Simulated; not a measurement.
# Br6TeCs2, r2SCAN: a self-consistent calculation at fixed positions

Program: an electronic-structure code (development build), plane waves with its own PAW datasets. The cell is disordered. It was generated, and needn't be a real material.

## Input

Lengths are in Å, energies in eV and positions fractional. Keys for the starting density, mixing and convergence are left out.

```yaml
crystal:
  lattice:
    - [6.730298, -0.571999, 0.66634]
    - [0.112685, 7.402954, 0.323426]
    - [-1.936857, 0.125954, 6.337414]
  atoms:
    - { symbol: Br, position: [0.621713, 0.749113, 0.434488] }
    - { symbol: Br, position: [0.396652, 0.068344, 0.471395] }
    - { symbol: Br, position: [0.046413, 0.730753, 0.540312] }
    - { symbol: Br, position: [0.477142, 0.017987, 0.906479] }
    - { symbol: Br, position: [0.83567, 0.866125, 0.12185] }
    - { symbol: Br, position: [0.251024, 0.814186, 0.165578] }
    - { symbol: Te, position: [0.205653, 0.409188, 0.315524] }
    - { symbol: Cs, position: [0.924742, 0.167761, 0.69372] }
    - { symbol: Cs, position: [0.486174, 0.509941, 0.88466] }
kpoints:
  mp_grid: { grid: [3, 3, 3], shift: [0.0, 0.5, 0.0] }
magnetization:
  spin_polarized: false
scf:
  occupations: { method: fermi_dirac }
  lower_state_search: "off"
hamiltonian:
  pseudopotentials: { kind: paw }
  xc: r2scan
basis:
  ecutwfc: 500
```

## Result

- Free energy: -35127.0110 eV per cell, -3903.0012 eV per atom (its zero depends on the PAW datasets)
- Energy extrapolated to zero smearing: -35126.8853 eV per cell
- Valence electrons: 76
- k-points at the start of the run: 14
- Spin: not polarised

Electrons near each atom are the smooth valence density's integral over a sphere (radii in Å: Br 1.40, Te 1.40, Cs 1.40). The spheres may overlap, only waves up to 11 Å⁻¹ are summed, and the values aren't ionic charges.

| Atom | Electrons |
|---|---|
| Br 1 | 6.00 |
| Br 2 | 5.98 |
| Br 3 | 6.00 |
| Br 4 | 6.02 |
| Br 5 | 6.00 |
| Br 6 | 5.96 |
| Te 7 | 13.90 |
| Cs 8 | 6.68 |
| Cs 9 | 6.69 |

Long-wave Fourier components of the smooth valence density, as the integral over the cell of the density times exp(-iG·r), in electrons:

| h k l | d, Å | Re | Im |
|---|---|---|---|
| 0 1 0 | 7.388 | 1.43 | 5.42 |
| 1 0 0 | 6.644 | -2.94 | -13.8 |
| 0 0 1 | 6.491 | -7.60 | -9.58 |
| 1 0 -1 | 5.173 | 5.89 | 8.39 |
| 1 -1 0 | 5.081 | 4.30 | 11.2 |
| 0 1 1 | 4.987 | 8.14 | 8.51 |
| 1 1 0 | 4.811 | -8.55 | 8.43 |
| 0 1 -1 | 4.772 | -2.09 | -4.67 |
| 1 -1 -1 | 4.402 | -6.02 | 1.06 |
| 1 0 1 | 4.248 | -18.3 | 1.39 |
| 1 1 -1 | 4.090 | 0.97 | -12.4 |
| 0 2 0 | 3.694 | 2.15 | 7.56 |
| 1 -1 1 | 3.692 | 6.94 | -4.86 |
| 1 1 1 | 3.673 | 16.1 | 10.6 |

This state isn't known to be the ground state.
